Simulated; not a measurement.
# Ir2Er4O10, PBE: a self-consistent calculation at fixed positions

Program: an electronic-structure code (development build), plane waves with its own PAW datasets. The cell is a known structure type with other elements put in, then strained and with its atoms displaced. It was generated, and needn't be a real material.

## Input

Lengths are in Å, energies in eV and positions fractional. Keys for the starting density, mixing and convergence are left out.

```yaml
crystal:
  lattice:
    - [4.231121, 0.00673, -0.026194]
    - [2.106769, -5.564672, -0.005114]
    - [0.070389, 0.016424, -11.377429]
  atoms:
    - { symbol: Ir, position: [0.181201, 0.61723, 0.746214] }
    - { symbol: Ir, position: [0.803022, 0.389151, 0.250529] }
    - { symbol: Er, position: [0.135125, 0.743294, 0.430968] }
    - { symbol: Er, position: [0.856236, 0.272277, 0.9345] }
    - { symbol: Er, position: [0.866281, 0.27361, 0.567607] }
    - { symbol: Er, position: [0.149472, 0.713458, 0.063198] }
    - { symbol: O, position: [0.782593, 0.433125, 0.74873] }
    - { symbol: O, position: [0.219681, 0.56818, 0.248703] }
    - { symbol: O, position: [0.036153, 0.899987, 0.889806] }
    - { symbol: O, position: [0.932345, 0.102761, 0.383045] }
    - { symbol: O, position: [0.963576, 0.092082, 0.111999] }
    - { symbol: O, position: [0.043243, 0.909657, 0.613715] }
    - { symbol: O, position: [0.326037, 0.368153, 0.939553] }
    - { symbol: O, position: [0.677116, 0.629893, 0.439025] }
    - { symbol: O, position: [0.678238, 0.619399, 0.058202] }
    - { symbol: O, position: [0.321044, 0.36908, 0.562419] }
kpoints:
  mp_grid: { grid: [5, 3, 2], shift: [0.0, 0.5, 0.0] }
magnetization:
  spin_polarized: false
scf:
  occupations: { method: fermi_dirac }
  lower_state_search: "off"
hamiltonian:
  pseudopotentials: { kind: paw }
  xc: pbe
basis:
  ecutwfc: 420
```

## Result

- Free energy: -77891.5084 eV per cell, -4868.2193 eV per atom (its zero depends on the PAW datasets)
- Energy extrapolated to zero smearing: -77890.4100 eV per cell
- Valence electrons: 182
- k-points at the start of the run: 16
- Spin: not polarised

Electrons near each atom are the smooth valence density's integral over a sphere (radii in Å: Ir 1.40, Er 1.40, O 0.95). The spheres may overlap, only waves up to 11 Å⁻¹ are summed, and the values aren't ionic charges.

| Atom | Electrons |
|---|---|
| Ir 1 | 15.27 |
| Ir 2 | 15.28 |
| Er 3 | 20.19 |
| Er 4 | 20.20 |
| Er 5 | 20.22 |
| Er 6 | 20.21 |
| O 7 | 5.52 |
| O 8 | 5.52 |
| O 9 | 5.57 |
| O 10 | 5.59 |
| O 11 | 5.54 |
| O 12 | 5.58 |
| O 13 | 5.61 |
| O 14 | 5.59 |
| O 15 | 5.61 |
| O 16 | 5.59 |

Long-wave Fourier components of the smooth valence density, as its integral over the cell times exp(-iG·r), in electrons:

| h k l | d, Å | Re | Im |
|---|---|---|---|
| 0 0 1 | 11.377 | 0.27 | 0.09 |
| 0 0 2 | 5.688 | 31.1 | -0.12 |
| 0 1 0 | 5.568 | -39.0 | -0.12 |
| 0 1 -1 | 5.007 | -16.4 | -0.39 |
| 0 1 1 | 4.995 | 10.8 | -0.14 |
| 0 1 -2 | 3.985 | 14.5 | -2.91 |
| 0 1 2 | 3.973 | 12.0 | 2.33 |
| 1 0 0 | 3.959 | 64.0 | 0.77 |
| 1 1 0 | 3.951 | 67.9 | 0.03 |
| 0 0 3 | 3.792 | 4.39 | 0.57 |
| 1 0 1 | 3.754 | 0.49 | 0.74 |
| 1 1 1 | 3.744 | -3.84 | 0.09 |
| 1 0 -1 | 3.725 | -3.21 | -2.07 |
| 1 1 -1 | 3.720 | 4.01 | 2.94 |

This state isn't known to be the ground state.
